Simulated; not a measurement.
# CdV3, PBE: a self-consistent calculation at fixed positions

Program: an electronic-structure code (development build), plane waves with its own PAW datasets. The cell is strained, with displaced atoms. It was generated, and needn't be a real material.

## Input

Lengths are in Å, energies in eV and positions fractional. Keys for the starting density, mixing and convergence are left out.

```yaml
crystal:
  lattice:
    - [4.971951, -0.012406, 0.044036]
    - [-0.012406, 5.074465, 0.026476]
    - [0.044036, 0.026476, 4.907395]
  atoms:
    - { symbol: Cd, position: [0.034278, 0.054722, 0.965232] }
    - { symbol: V, position: [0.45858, 0.95373, 0.524963] }
    - { symbol: V, position: [0.955014, 0.458653, 0.41582] }
    - { symbol: V, position: [0.592071, 0.497245, 0.943495] }
kpoints:
  mp_grid: { grid: [4, 4, 4], shift: [0.5, 0.0, 0.0] }
magnetization:
  spin_polarized: false
scf:
  occupations: { method: fermi_dirac, width: 0.017 }
  lower_state_search: "off"
hamiltonian:
  pseudopotentials: { kind: paw }
  xc: pbe
basis:
  ecutwfc: 420
```

## Result

- Free energy: -16982.1921 eV per cell, -4245.5480 eV per atom (its zero depends on the PAW datasets)
- Energy extrapolated to zero smearing: -16982.1839 eV per cell
- Valence electrons: 59
- k-points at the start of the run: 32
- Spin: not polarised

Electrons near each atom are the smooth valence density's integral over a sphere (radii in Å: Cd 1.40, V 1.40). The spheres may overlap, only waves up to 11 Å⁻¹ are summed, and the values aren't ionic charges.

| Atom | Electrons |
|---|---|
| Cd 1 | 18.58 |
| V 2 | 11.42 |
| V 3 | 11.48 |
| V 4 | 11.48 |

Long-wave Fourier components of the smooth valence density, as its integral over the cell times exp(-iG·r), in electrons:

| h k l | d, Å | Re | Im |
|---|---|---|---|
| 0 1 0 | 5.074 | 5.19 | -5.64 |
| 1 0 0 | 4.971 | 7.59 | 2.57 |
| 0 0 1 | 4.907 | 6.80 | 3.71 |
| 1 -1 0 | 3.560 | 4.00 | -3.27 |
| 0 1 1 | 3.546 | 3.59 | 0.12 |
| 1 1 0 | 3.542 | 4.76 | -22.4 |
| 1 0 1 | 3.524 | 8.82 | -3.66 |
| 0 1 -1 | 3.509 | 4.57 | -11.3 |
| 1 0 -1 | 3.461 | 7.47 | 6.97 |
| 1 1 1 | 2.900 | 31.3 | 4.03 |
| 1 -1 1 | 2.889 | 34.5 | 5.22 |
| 1 -1 -1 | 2.874 | 32.3 | -10.5 |
| 1 1 -1 | 2.845 | 27.8 | -10.1 |
| 0 2 0 | 2.537 | 28.7 | 0.32 |

This state isn't known to be the ground state.
